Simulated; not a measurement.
# N2Te2Ti2, PBE +U: a self-consistent calculation at fixed positions

Program: an electronic-structure code (development build), plane waves with its own PAW datasets. The cell is a known structure type with other elements put in, at an estimated volume. It was generated, and needn't be a real material.

## Input

Lengths are in Å, energies in eV and positions fractional. Keys for the starting density, mixing and convergence are left out.

```yaml
crystal:
  lattice:
    - [3.69179754, 0.0, 0.0]
    - [0.0, 3.69179754, 0.0]
    - [0.0, 0.0, 7.15714531]
  atoms:
    - { symbol: "N", position: [0.0, 0.0, 0.0] }
    - { symbol: "N", position: [0.5, 0.5, 0.0] }
    - { symbol: Te, position: [0.5, 0.0, 0.624] }
    - { symbol: Te, position: [0.0, 0.5, 0.376] }
    - { symbol: Ti, position: [0.5, 0.0, 0.165] }
    - { symbol: Ti, position: [0.0, 0.5, 0.835] }
kpoints:
  mp_grid: { grid: [5, 5, 3], shift: [0.0, 0.0, 0.5] }
magnetization:
  spin_polarized: false
scf:
  occupations: { method: fermi_dirac }
hamiltonian:
  pseudopotentials: { kind: paw }
  xc: pbe
  hubbard:
    projectors: all-electron-ortho-atomic
    sites: [{ species: Ti, l: d, u_eff: 1.62 }]
    double_counting: amf
basis:
  ecutwfc: 420
```

## Result

- Free energy: -19729.5999 eV per cell, -3288.2667 eV per atom (its zero depends on the PAW datasets)
- Energy extrapolated to zero smearing: -19729.5483 eV per cell
- Valence electrons: 66
- k-points at the start of the run: 12
- Spin: not polarised

Electrons near each atom are the smooth valence density's integral over a sphere (radii in Å: N 1.02, Te 1.40, Ti 1.40). The spheres may overlap, only waves up to 11 Å⁻¹ are summed, and the values aren't ionic charges.

| Atom | Electrons |
|---|---|
| N 1 | 4.71 |
| N 2 | 4.71 |
| Te 3 | 14.14 |
| Te 4 | 14.14 |
| Ti 5 | 10.92 |
| Ti 6 | 10.92 |

Eigenvalues of the Hubbard occupation matrices (for one spin):

- Ti 5 3d: 0.16 0.20 0.32 0.32 0.32
- Ti 6 3d: 0.16 0.20 0.32 0.32 0.32

Long-wave Fourier components of the smooth valence density, as its integral over the cell times exp(-iG·r), in electrons:

| h k l | d, Å | Re | Im |
|---|---|---|---|
| 0 0 1 | 7.157 | 0.05 | 0.00 |
| 0 0 2 | 3.579 | 0.16 | 0.00 |
| 0 1 1 | 3.281 | 0.00 | 0.89 |
| 0 1 -1 | 3.281 | 0.00 | -0.89 |
| 1 0 1 | 3.281 | 0.00 | -0.89 |
| 1 0 -1 | 3.281 | 0.00 | 0.89 |
| 1 1 0 | 2.611 | -23.2 | 0.00 |
| 1 -1 0 | 2.611 | -23.2 | 0.00 |
| 0 1 2 | 2.570 | 0.00 | -27.3 |
| 0 1 -2 | 2.570 | 0.00 | 27.3 |
| 1 0 2 | 2.570 | 0.00 | 27.3 |
| 1 0 -2 | 2.570 | 0.00 | -27.3 |
| 1 1 1 | 2.453 | 10.4 | 0.00 |
| 1 1 -1 | 2.453 | 10.4 | 0.00 |

This state isn't known to be the ground state.
